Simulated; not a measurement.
# Au2SnU, PBE +U with spin-orbit coupling: a self-consistent calculation at fixed positions

Program: an electronic-structure code (development build), plane waves with its own PAW datasets. The cell matches entry 1510466 of the Crystallography Open Database, at 1.044 times its volume per atom.

## Input

Lengths are in Å, energies in eV and positions fractional. Keys for the starting density, mixing and convergence are left out.

```yaml
crystal:
  lattice:
    - [0.0, 3.531277, 3.531277]
    - [3.531277, 0.0, 3.531277]
    - [3.531277, 3.531277, 0.0]
  atoms:
    - { symbol: Au, position: [0.25, 0.25, 0.25] }
    - { symbol: Au, position: [0.75, 0.75, 0.75] }
    - { symbol: Sn, position: [0.0, 0.0, 0.0] }
    - { symbol: U, position: [0.5, 0.5, 0.5] }
kpoints:
  mp_grid: { grid: [5, 5, 5], shift: [0.0, 0.0, 0.0] }
magnetization:
  noncollinear: true
  spin_orbit: true
scf:
  occupations: { method: methfessel_paxton, width: 0.1186 }
hamiltonian:
  pseudopotentials: { kind: paw_fr }
  xc: pbe
  hubbard:
    projectors: all-electron-ortho-atomic
    sites: [{ species: U, l: f, u: 7.88, j: 0.36 }]
basis:
  ecutwfc: 420
```

## Result

- Free energy: -46573.6491 eV per cell, -11643.4123 eV per atom (its zero depends on the PAW datasets)
- Energy extrapolated to zero smearing: -46573.6490 eV per cell
- Valence electrons: 66
- k-points at the start of the run: 63 (the crystal's symmetry wasn't imposed)
- Spin: spinor wavefunctions, with every site's spin moment under 0.01 μB

Electrons near each atom are the smooth valence density's integral over a sphere (radii in Å: Au 1.40, Sn 1.40, U 1.40). The spheres may overlap, only waves up to 11 Å⁻¹ are summed, and the values aren't ionic charges.

| Atom | Electrons |
|---|---|
| Au 1 | 17.95 |
| Au 2 | 17.95 |
| Sn 3 | 12.23 |
| U 4 | 10.68 |

Eigenvalues of the Hubbard occupation matrices (spin and orbital together):

- U 4 5f: 0.01 0.01 0.01 0.01 0.02 0.02 0.02 0.02 0.03 0.03 0.04 0.04 1.00 1.00

Long-wave Fourier components of the smooth valence density, as the integral over the cell of the density times exp(-iG·r), in electrons:

| h k l | d, Å | Re | Im |
|---|---|---|---|
| 0 0 1 | 4.078 | 2.13 | 0.00 |
| 0 1 0 | 4.078 | 2.14 | 0.00 |
| 1 0 0 | 4.078 | 2.14 | 0.00 |
| 1 1 1 | 4.078 | 2.14 | 0.00 |
| 0 1 1 | 3.531 | -10.6 | 0.00 |
| 1 0 1 | 3.531 | -10.6 | 0.00 |
| 1 1 0 | 3.531 | -10.6 | 0.00 |
| 0 1 -1 | 2.497 | 29.8 | 0.00 |
| 1 0 -1 | 2.497 | 29.8 | 0.00 |
| 1 1 2 | 2.497 | 29.8 | 0.00 |
| 1 2 1 | 2.497 | 29.8 | 0.00 |
| 1 -1 0 | 2.497 | 29.8 | 0.00 |
| 2 1 1 | 2.497 | 29.8 | 0.00 |
| 0 1 2 | 2.129 | 3.19 | 0.00 |

A later search on this cell and these settings reached a state 552 meV per atom lower, so the state above isn't the ground state. An open f shell has many self-consistent states, and a run often ends in a higher one.
